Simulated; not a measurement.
# Ba3P3Na3, r2SCAN: a self-consistent calculation at fixed positions

Program: an electronic-structure code (development build), plane waves with its own PAW datasets. The cell matches entry 8104015 of the Crystallography Open Database, at 0.979 times its volume per atom.

## Input

Lengths are in Å, energies in eV and positions fractional. Keys for the starting density, mixing and convergence are left out.

```yaml
crystal:
  lattice:
    - [3.941409, 6.826719, 0.0]
    - [-3.941409, 6.826719, 0.0]
    - [0.0, 0.0, 4.642325]
  atoms:
    - { symbol: Ba, position: [0.58525, 0.41475, 0.5] }
    - { symbol: Ba, position: [0.41475, 0.0, 0.5] }
    - { symbol: Ba, position: [0.0, 0.58525, 0.5] }
    - { symbol: P, position: [0.33333, 0.33334, 0.0] }
    - { symbol: P, position: [0.66667, 0.66666, 0.0] }
    - { symbol: Na, position: [0.238, 0.762, 0.0] }
    - { symbol: Na, position: [0.762, 0.0, 0.0] }
    - { symbol: Na, position: [0.0, 0.238, 0.0] }
    - { symbol: P, position: [0.0, 0.0, 0.5] }
kpoints:
  mp_grid: { grid: [3, 3, 4], shift: [0.0, 0.0, 0.0] }
magnetization:
  spin_polarized: false
scf:
  occupations: { method: fermi_dirac }
  lower_state_search: "off"
hamiltonian:
  pseudopotentials: { kind: paw }
  xc: r2scan
basis:
  ecutwfc: 500
```

## Result

- Free energy: -24645.5099 eV per cell, -2738.3900 eV per atom (its zero depends on the PAW datasets)
- Energy extrapolated to zero smearing: -24645.5097 eV per cell
- Valence electrons: 72
- k-points at the start of the run: 9
- Spin: not polarised

Electrons near each atom are the smooth valence density's integral over a sphere (radii in Å: Ba 1.40, P 1.39, Na 1.40). The spheres may overlap, only waves up to 11 Å⁻¹ are summed, and the values aren't ionic charges.

| Atom | Electrons |
|---|---|
| Ba 1 | 7.38 |
| Ba 2 | 7.38 |
| Ba 3 | 7.38 |
| P 4 | 4.41 |
| P 5 | 4.41 |
| Na 6 | 8.32 |
| Na 7 | 8.32 |
| Na 8 | 8.32 |
| P 9 | 4.39 |

Long-wave Fourier components of the smooth valence density, as its integral over the cell times exp(-iG·r), in electrons:

| h k l | d, Å | Re | Im |
|---|---|---|---|
| 1 1 0 | 6.827 | 3.86 | 0.00 |
| 0 1 0 | 6.827 | 3.86 | 0.00 |
| 1 0 0 | 6.827 | 3.86 | 0.00 |
| 0 0 1 | 4.642 | 8.55 | 0.00 |
| 1 2 0 | 3.941 | -3.33 | 3.80 |
| 2 1 0 | 3.941 | -3.33 | -3.80 |
| 1 -1 0 | 3.941 | -3.33 | 3.80 |
| 0 1 1 | 3.839 | 6.08 | 0.00 |
| 0 1 -1 | 3.839 | 6.08 | 0.00 |
| 1 0 1 | 3.839 | 6.08 | 0.00 |
| 1 0 -1 | 3.839 | 6.08 | 0.00 |
| 1 1 1 | 3.839 | 6.08 | 0.00 |
| 1 1 -1 | 3.839 | 6.08 | 0.00 |
| 2 2 0 | 3.413 | 1.47 | 0.00 |

This state isn't known to be the ground state.
